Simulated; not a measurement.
# La2Fe2As2O2, PBE with spin-orbit coupling: a self-consistent calculation at fixed positions

Program: an electronic-structure code (development build), plane waves with its own PAW datasets. The cell is strained, with displaced atoms. It was generated, and needn't be a real material.

## Input

Lengths are in Å, energies in eV and positions fractional. Keys for the starting density, mixing and convergence are left out.

```yaml
crystal:
  lattice:
    - [4.084095, 0.022714, -0.039205]
    - [0.022714, 3.963214, 0.044704]
    - [-0.084921, 0.096832, 8.887095]
  atoms:
    - { symbol: La, position: [0.256599, 0.264832, 0.148827] }
    - { symbol: La, position: [0.745655, 0.754565, 0.8618] }
    - { symbol: Fe, position: [0.736962, 0.239087, 0.499539], spin: 4, spin_axis: [-0.00955, 0.01089, 0.9999] }
    - { symbol: Fe, position: [0.248804, 0.742832, 0.497325], spin: 4, spin_axis: [-0.00955, 0.01089, 0.9999] }
    - { symbol: As, position: [0.266947, 0.261651, 0.666958] }
    - { symbol: As, position: [0.758098, 0.751178, 0.348662] }
    - { symbol: O, position: [0.757991, 0.244115, 0.001447] }
    - { symbol: O, position: [0.260211, 0.747589, 0.011786] }
kpoints:
  mp_grid: { grid: [5, 5, 2], shift: [0.5, 0.0, 0.5] }
magnetization:
  noncollinear: true
  spin_orbit: true
scf:
  occupations: { method: fermi_dirac }
hamiltonian:
  pseudopotentials: { kind: paw_fr }
  xc: pbe
basis:
  ecutwfc: 420
```

## Result

- Free energy: -32328.7790 eV per cell, -4041.0974 eV per atom (its zero depends on the PAW datasets)
- Energy extrapolated to zero smearing: -32328.6983 eV per cell
- Valence electrons: 96
- k-points at the start of the run: 50
- Spin: spinor wavefunctions
- Total spin moment of the cell: about (0.0, 0.0, 0.0) μB

Electrons near each atom are the smooth valence density's integral over a sphere (radii in Å: La 1.40, Fe 1.40, As 1.40, O 0.95). The spheres may overlap, only waves up to 11 Å⁻¹ are summed, and the values aren't ionic charges. The spin moments are the program's own, under a smooth weight round each atom that overlaps its neighbours', so an atom can show some of a neighbour's spin and they needn't add up to the total.

| Atom | Electrons | Spin moment (x, y, z), μB |
|---|---|---|
| La 1 | 8.31 | 0.00, 0.00, 0.00 |
| La 2 | 8.29 | 0.00, 0.00, 0.00 |
| Fe 3 | 15.65 | 0.32, 2.02, 0.00 |
| Fe 4 | 15.64 | -0.32, -2.04, 0.01 |
| As 5 | 14.23 | 0.00, -0.01, 0.00 |
| As 6 | 14.35 | 0.00, 0.00, 0.00 |
| O 7 | 5.71 | 0.00, -0.01, 0.00 |
| O 8 | 5.71 | 0.00, 0.01, 0.00 |

Long-wave Fourier components of the smooth valence density, as its integral over the cell times exp(-iG·r), in electrons:

| h k l | d, Å | Re | Im |
|---|---|---|---|
| 0 0 1 | 8.884 | -22.4 | -0.43 |
| 0 0 2 | 4.442 | 24.6 | 0.84 |
| 1 0 0 | 4.083 | -2.15 | 0.02 |
| 0 1 0 | 3.962 | -0.73 | 0.07 |
| 1 0 -1 | 3.738 | -9.07 | 0.81 |
| 1 0 1 | 3.683 | 10.9 | -2.05 |
| 0 1 1 | 3.649 | 11.1 | -0.94 |
| 0 1 -1 | 3.589 | -11.1 | -0.43 |
| 1 0 -2 | 3.036 | 26.1 | 0.83 |
| 0 1 2 | 2.990 | -24.9 | 3.43 |
| 1 0 2 | 2.978 | -26.6 | 3.80 |
| 0 0 3 | 2.961 | -1.22 | -3.99 |
| 0 1 -2 | 2.925 | 25.9 | 1.07 |
| 1 1 0 | 2.860 | 4.13 | 4.82 |

This state isn't known to be the ground state.
